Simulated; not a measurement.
# Cs2Er2Pt2Se6, r2SCAN: a self-consistent calculation at fixed positions

Program: an electronic-structure code (development build), plane waves with its own PAW datasets. The cell is a known structure type with other elements put in, at an estimated volume. It was generated, and needn't be a real material.

## Input

Lengths are in Å, energies in eV and positions fractional. Keys for the starting density, mixing and convergence are left out.

```yaml
crystal:
  lattice:
    - [4.156302, 0.0, 0.0]
    - [2.078151, -7.96202, 0.0]
    - [0.0, 0.0, -10.994126]
  atoms:
    - { symbol: Cs, position: [0.74476, 0.51048, 0.75] }
    - { symbol: Cs, position: [0.25524, 0.48952, 0.25] }
    - { symbol: Er, position: [0.0, 0.0, 0.0] }
    - { symbol: Er, position: [0.0, 0.0, 0.5] }
    - { symbol: Pt, position: [0.46023, 0.07954, 0.75] }
    - { symbol: Pt, position: [0.53977, 0.92046, 0.25] }
    - { symbol: Se, position: [0.37794, 0.24412, 0.94475] }
    - { symbol: Se, position: [0.62206, 0.75588, 0.44475] }
    - { symbol: Se, position: [0.62206, 0.75588, 0.05525] }
    - { symbol: Se, position: [0.37794, 0.24412, 0.55525] }
    - { symbol: Se, position: [0.05881, 0.88238, 0.75] }
    - { symbol: Se, position: [0.94119, 0.11762, 0.25] }
kpoints:
  mp_grid: { grid: [5, 3, 2], shift: [0.5, 0.0, 0.5] }
magnetization:
  spin_polarized: false
scf:
  occupations: { method: fermi_dirac }
  lower_state_search: standard
hamiltonian:
  pseudopotentials: { kind: paw }
  xc: r2scan
basis:
  ecutwfc: 500
```

## Result

- Free energy: -93522.2423 eV per cell, -7793.5202 eV per atom (its zero depends on the PAW datasets)
- Energy extrapolated to zero smearing: -93521.7948 eV per cell
- Valence electrons: 194
- k-points at the start of the run: 8
- Spin: not polarised

Electrons near each atom are the smooth valence density's integral over a sphere (radii in Å: Cs 1.40, Er 1.40, Pt 1.40, Se 1.40). The spheres may overlap, only waves up to 11 Å⁻¹ are summed, and the values aren't ionic charges.

| Atom | Electrons |
|---|---|
| Cs 1 | 6.69 |
| Cs 2 | 6.69 |
| Er 3 | 19.88 |
| Er 4 | 19.88 |
| Pt 5 | 16.92 |
| Pt 6 | 16.92 |
| Se 7 | 15.06 |
| Se 8 | 15.06 |
| Se 9 | 15.06 |
| Se 10 | 15.06 |
| Se 11 | 15.04 |
| Se 12 | 15.04 |

Long-wave Fourier components of the smooth valence density, as its integral over the cell times exp(-iG·r), in electrons:

| h k l | d, Å | Re | Im |
|---|---|---|---|
| 0 1 0 | 7.962 | 79.5 | 0.00 |
| 0 1 1 | 6.449 | 14.7 | 0.00 |
| 0 1 -1 | 6.449 | -14.7 | 0.00 |
| 0 0 2 | 5.497 | 10.1 | 0.00 |
| 0 1 2 | 4.524 | 2.89 | 0.00 |
| 0 1 -2 | 4.524 | 2.89 | 0.00 |
| 1 0 0 | 4.022 | -5.48 | 0.00 |
| 1 1 0 | 4.022 | -5.48 | 0.00 |
| 0 2 0 | 3.981 | 8.76 | 0.00 |
| 1 0 1 | 3.777 | 18.3 | 0.00 |
| 1 0 -1 | 3.777 | -18.3 | 0.00 |
| 1 1 1 | 3.777 | -18.3 | 0.00 |
| 1 1 -1 | 3.777 | 18.3 | 0.00 |
| 0 2 1 | 3.743 | -0.68 | 0.00 |

This state isn't known to be the ground state.
